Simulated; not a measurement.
# Ba2Mn2P2S2, PBE: a self-consistent calculation at fixed positions

Program: an electronic-structure code (development build), plane waves with its own PAW datasets. The cell is a known structure type with other elements put in, at an estimated volume. It was generated, and needn't be a real material.

## Input

Lengths are in Å, energies in eV and positions fractional. Keys for the starting density, mixing and convergence are left out.

```yaml
crystal:
  lattice:
    - [4.409072, 0.0, 0.0]
    - [0.0, 4.409072, 0.0]
    - [0.0, 0.0, 10.026589]
  atoms:
    - { symbol: Ba, position: [0.25, 0.25, 0.33343] }
    - { symbol: Ba, position: [0.75, 0.75, 0.66657] }
    - { symbol: Mn, position: [0.25, 0.75, 0.0] }
    - { symbol: Mn, position: [0.75, 0.25, 0.0] }
    - { symbol: P, position: [0.75, 0.75, 0.1444] }
    - { symbol: P, position: [0.25, 0.25, 0.8556] }
    - { symbol: S, position: [0.25, 0.75, 0.5] }
    - { symbol: S, position: [0.75, 0.25, 0.5] }
kpoints:
  mp_grid: { grid: [4, 4, 2], shift: [0.0, 0.0, 0.0] }
magnetization:
  spin_polarized: false
scf:
  occupations: { method: cold, width: 0.0449 }
  lower_state_search: "off"
hamiltonian:
  pseudopotentials: { kind: paw }
  xc: pbe
basis:
  ecutwfc: 420
```

## Result

- Free energy: -23013.6167 eV per cell, -2876.7021 eV per atom (its zero depends on the PAW datasets)
- Energy extrapolated to zero smearing: -23013.6156 eV per cell
- Valence electrons: 72
- k-points at the start of the run: 12
- Spin: not polarised

Electrons near each atom are the smooth valence density's integral over a sphere (radii in Å: Ba 1.40, Mn 1.40, P 1.39, S 1.32). The spheres may overlap, only waves up to 11 Å⁻¹ are summed, and the values aren't ionic charges.

| Atom | Electrons |
|---|---|
| Ba 1 | 7.53 |
| Ba 2 | 7.53 |
| Mn 3 | 14.05 |
| Mn 4 | 14.05 |
| P 5 | 4.25 |
| P 6 | 4.25 |
| S 7 | 5.40 |
| S 8 | 5.40 |

Long-wave Fourier components of the smooth valence density, as its integral over the cell times exp(-iG·r), in electrons:

| h k l | d, Å | Re | Im |
|---|---|---|---|
| 0 0 1 | 10.027 | 14.2 | 0.00 |
| 0 0 2 | 5.013 | 26.9 | 0.00 |
| 0 1 1 | 4.036 | -4.70 | 0.00 |
| 0 1 -1 | 4.036 | 4.70 | 0.00 |
| 1 0 1 | 4.036 | -4.70 | 0.00 |
| 1 0 -1 | 4.036 | 4.70 | 0.00 |
| 0 0 3 | 3.342 | 20.1 | 0.00 |
| 0 1 2 | 3.311 | 11.2 | 0.00 |
| 0 1 -2 | 3.311 | -11.2 | 0.00 |
| 1 0 2 | 3.311 | 11.2 | 0.00 |
| 1 0 -2 | 3.311 | -11.2 | 0.00 |
| 1 1 0 | 3.118 | 15.7 | 0.00 |
| 1 -1 0 | 3.118 | -15.7 | 0.00 |
| 1 1 1 | 2.977 | 16.5 | 0.00 |

This state isn't known to be the ground state.
